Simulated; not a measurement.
# I2Am2O2, revPBE: a self-consistent calculation at fixed positions

Program: an electronic-structure code (development build), plane waves with its own PAW datasets. The cell matches entry 4031506 of the Crystallography Open Database, at 1.050 times its volume per atom.

## Input

Lengths are in Å, energies in eV and positions fractional. Keys for the starting density, mixing and convergence are left out.

```yaml
crystal:
  lattice:
    - [4.076537, 0.0, 0.0]
    - [0.0, 4.076537, 0.0]
    - [0.0, 0.0, 9.354387]
  atoms:
    - { symbol: I, position: [0.25, 0.25, 0.649] }
    - { symbol: I, position: [0.75, 0.75, 0.351] }
    - { symbol: Am, position: [0.25, 0.25, 0.206] }
    - { symbol: Am, position: [0.75, 0.75, 0.794] }
    - { symbol: O, position: [0.75, 0.25, 0.0] }
    - { symbol: O, position: [0.25, 0.75, 0.0] }
kpoints:
  mp_grid: { grid: [5, 5, 2], shift: [0.5, 0.5, 0.5] }
magnetization:
  spin_polarized: false
scf:
  occupations: { method: fermi_dirac }
  lower_state_search: "off"
hamiltonian:
  pseudopotentials: { kind: paw }
  xc: revpbe
basis:
  ecutwfc: 420
```

## Result

- Free energy: -47430.7960 eV per cell, -7905.1327 eV per atom (its zero depends on the PAW datasets)
- Energy extrapolated to zero smearing: -47430.0933 eV per cell
- Valence electrons: 80
- k-points at the start of the run: 6
- Spin: not polarised

Electrons near each atom are the smooth valence density's integral over a sphere (radii in Å: I 1.40, Am 1.40, O 0.95). The spheres may overlap, only waves up to 11 Å⁻¹ are summed, and the values aren't ionic charges.

| Atom | Electrons |
|---|---|
| I 1 | 15.19 |
| I 2 | 15.19 |
| Am 3 | 14.19 |
| Am 4 | 14.19 |
| O 5 | 5.39 |
| O 6 | 5.39 |

Long-wave Fourier components of the smooth valence density, as the integral over the cell of the density times exp(-iG·r), in electrons:

| h k l | d, Å | Re | Im |
|---|---|---|---|
| 0 0 1 | 9.354 | 1.46 | 0.00 |
| 0 0 2 | 4.677 | -17.9 | 0.00 |
| 0 1 1 | 3.737 | -1.11 | 0.00 |
| 0 1 -1 | 3.737 | 1.11 | 0.00 |
| 1 0 1 | 3.737 | -1.11 | 0.00 |
| 1 0 -1 | 3.737 | 1.11 | 0.00 |
| 0 0 3 | 3.118 | 15.9 | 0.00 |
| 0 1 2 | 3.073 | -28.9 | 0.00 |
| 0 1 -2 | 3.073 | 28.9 | 0.00 |
| 1 0 2 | 3.073 | -28.9 | 0.00 |
| 1 0 -2 | 3.073 | 28.9 | 0.00 |
| 1 1 0 | 2.882 | -27.3 | 0.00 |
| 1 -1 0 | 2.882 | 27.3 | 0.00 |
| 1 1 1 | 2.755 | 15.2 | 0.00 |

This state isn't known to be the ground state.
